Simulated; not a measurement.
# O4I2Bi2Ba2, r2SCAN: a self-consistent calculation at fixed positions

Program: an electronic-structure code (development build), plane waves with its own PAW datasets. The cell is a known structure type with other elements put in, at an estimated volume, with no exact symmetry. It was generated, and needn't be a real material.

## Input

Lengths are in Å, energies in eV and positions fractional. Keys for the starting density, mixing and convergence are left out.

```yaml
crystal:
  lattice:
    - [6.02032506, 0.02776903, -0.04615601]
    - [2.97797738, -6.8471011, -0.01714947]
    - [0.04441635, 0.00492225, -5.77558808]
  atoms:
    - { symbol: O, position: [0.257896, 0.999854, 0.003757] }
    - { symbol: O, position: [0.752092, 0.00498, 0.500232] }
    - { symbol: O, position: [0.741401, 0.004476, 0.996535] }
    - { symbol: O, position: [0.250064, 0.999006, 0.498521] }
    - { symbol: I, position: [0.754762, 0.503916, 0.751531] }
    - { symbol: I, position: [0.257518, 0.490261, 0.257076] }
    - { symbol: Bi, position: [0.081781, 0.859952, 0.7548] }
    - { symbol: Bi, position: [0.936796, 0.135414, 0.24048] }
    - { symbol: Ba, position: [0.380585, 0.208372, 0.742068] }
    - { symbol: Ba, position: [0.598209, 0.797663, 0.253834] }
kpoints:
  mp_grid: { grid: [3, 3, 3], shift: [0.0, 0.0, 0.0] }
magnetization:
  spin_polarized: false
scf:
  occupations: { method: cold, width: 0.0626 }
  lower_state_search: "off"
hamiltonian:
  pseudopotentials: { kind: paw }
  xc: r2scan
basis:
  ecutwfc: 500
```

## Result

- Free energy: -54090.0417 eV per cell, -5409.0042 eV per atom (its zero depends on the PAW datasets)
- Energy extrapolated to zero smearing: -54090.0417 eV per cell
- Valence electrons: 108
- k-points at the start of the run: 14
- Spin: not polarised

Electrons near each atom are the smooth valence density's integral over a sphere (radii in Å: O 0.95, I 1.40, Bi 1.40, Ba 1.40). The spheres may overlap, only waves up to 11 Å⁻¹ are summed, and the values aren't ionic charges.

| Atom | Electrons |
|---|---|
| O 1 | 5.69 |
| O 2 | 5.64 |
| O 3 | 5.64 |
| O 4 | 5.69 |
| I 5 | 15.17 |
| I 6 | 15.17 |
| Bi 7 | 12.63 |
| Bi 8 | 12.67 |
| Ba 9 | 7.46 |
| Ba 10 | 7.46 |

Long-wave Fourier components of the smooth valence density, as the integral over the cell of the density times exp(-iG·r), in electrons:

| h k l | d, Å | Re | Im |
|---|---|---|---|
| 0 1 0 | 6.861 | 13.7 | -0.71 |
| 0 0 1 | 5.775 | 0.03 | -0.04 |
| 1 0 0 | 5.531 | 9.70 | -1.88 |
| 1 1 0 | 5.494 | 9.14 | -1.43 |
| 0 1 -1 | 4.422 | 7.04 | 0.47 |
| 0 1 1 | 4.415 | -5.16 | -0.58 |
| 1 0 1 | 4.024 | -9.31 | 1.77 |
| 1 1 1 | 4.007 | 11.2 | -1.31 |
| 1 0 -1 | 3.966 | 10.3 | -0.04 |
| 1 1 -1 | 3.954 | -10.2 | -0.45 |
| 1 -1 0 | 3.658 | 8.59 | -0.05 |
| 1 2 0 | 3.626 | 10.3 | -0.07 |
| 0 2 0 | 3.430 | 31.8 | 0.50 |
| 1 -1 1 | 3.105 | 42.6 | -2.03 |

This state isn't known to be the ground state.
